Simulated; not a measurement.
# SmSb, PBE: a self-consistent calculation at fixed positions

Program: an electronic-structure code (development build), plane waves with its own PAW datasets. The cell is a known structure type with other elements put in, then strained and with its atoms displaced. It was generated, and needn't be a real material.

## Input

Lengths are in Å, energies in eV and positions fractional. Keys for the starting density, mixing and convergence are left out.

```yaml
crystal:
  lattice:
    - [0.067732, 3.098599, 3.127609]
    - [3.163688, 0.027718, 3.167623]
    - [3.156503, 3.131428, 0.034903]
  atoms:
    - { symbol: Sm, position: [0.000932, 0.004608, 0.000653] }
    - { symbol: Sb, position: [0.530184, 0.498275, 0.465871] }
kpoints:
  mp_grid: { grid: [5, 5, 5], shift: [0.0, 0.5, 0.5] }
magnetization:
  spin_polarized: false
scf:
  occupations: { method: fermi_dirac }
  lower_state_search: "off"
hamiltonian:
  pseudopotentials: { kind: paw }
  xc: pbe
basis:
  ecutwfc: 420
```

## Result

- Free energy: -14726.6258 eV per cell, -7363.3129 eV per atom (its zero depends on the PAW datasets)
- Energy extrapolated to zero smearing: -14726.2133 eV per cell
- Valence electrons: 31
- k-points at the start of the run: 63
- Spin: not polarised

Electrons near each atom are the smooth valence density's integral over a sphere (radii in Å: Sm 1.40, Sb 1.40). The spheres may overlap, only waves up to 11 Å⁻¹ are summed, and the values aren't ionic charges.

| Atom | Electrons |
|---|---|
| Sm 1 | 13.69 |
| Sb 2 | 13.29 |

Long-wave Fourier components of the smooth valence density, as its integral over the cell times exp(-iG·r), in electrons:

| h k l | d, Å | Re | Im |
|---|---|---|---|
| 1 1 1 | 3.651 | -0.14 | -0.77 |
| 0 1 0 | 3.608 | -0.15 | -0.41 |
| 0 0 1 | 3.598 | 0.08 | -2.24 |
| 1 0 0 | 3.547 | 0.02 | 1.87 |
| 1 1 0 | 3.130 | 18.0 | -1.96 |
| 0 1 1 | 3.125 | 17.9 | 1.77 |
| 1 0 1 | 3.101 | 18.0 | 0.14 |
| 1 2 1 | 2.238 | 12.7 | -0.11 |
| 1 1 2 | 2.223 | 12.4 | 1.36 |
| 0 1 -1 | 2.205 | 12.4 | -1.46 |
| 2 1 1 | 2.200 | 12.4 | -1.26 |
| 1 0 -1 | 2.185 | 11.9 | -2.55 |
| 1 -1 0 | 2.180 | 12.2 | -1.14 |
| 1 2 2 | 1.906 | -0.57 | -1.74 |

This state isn't known to be the ground state.
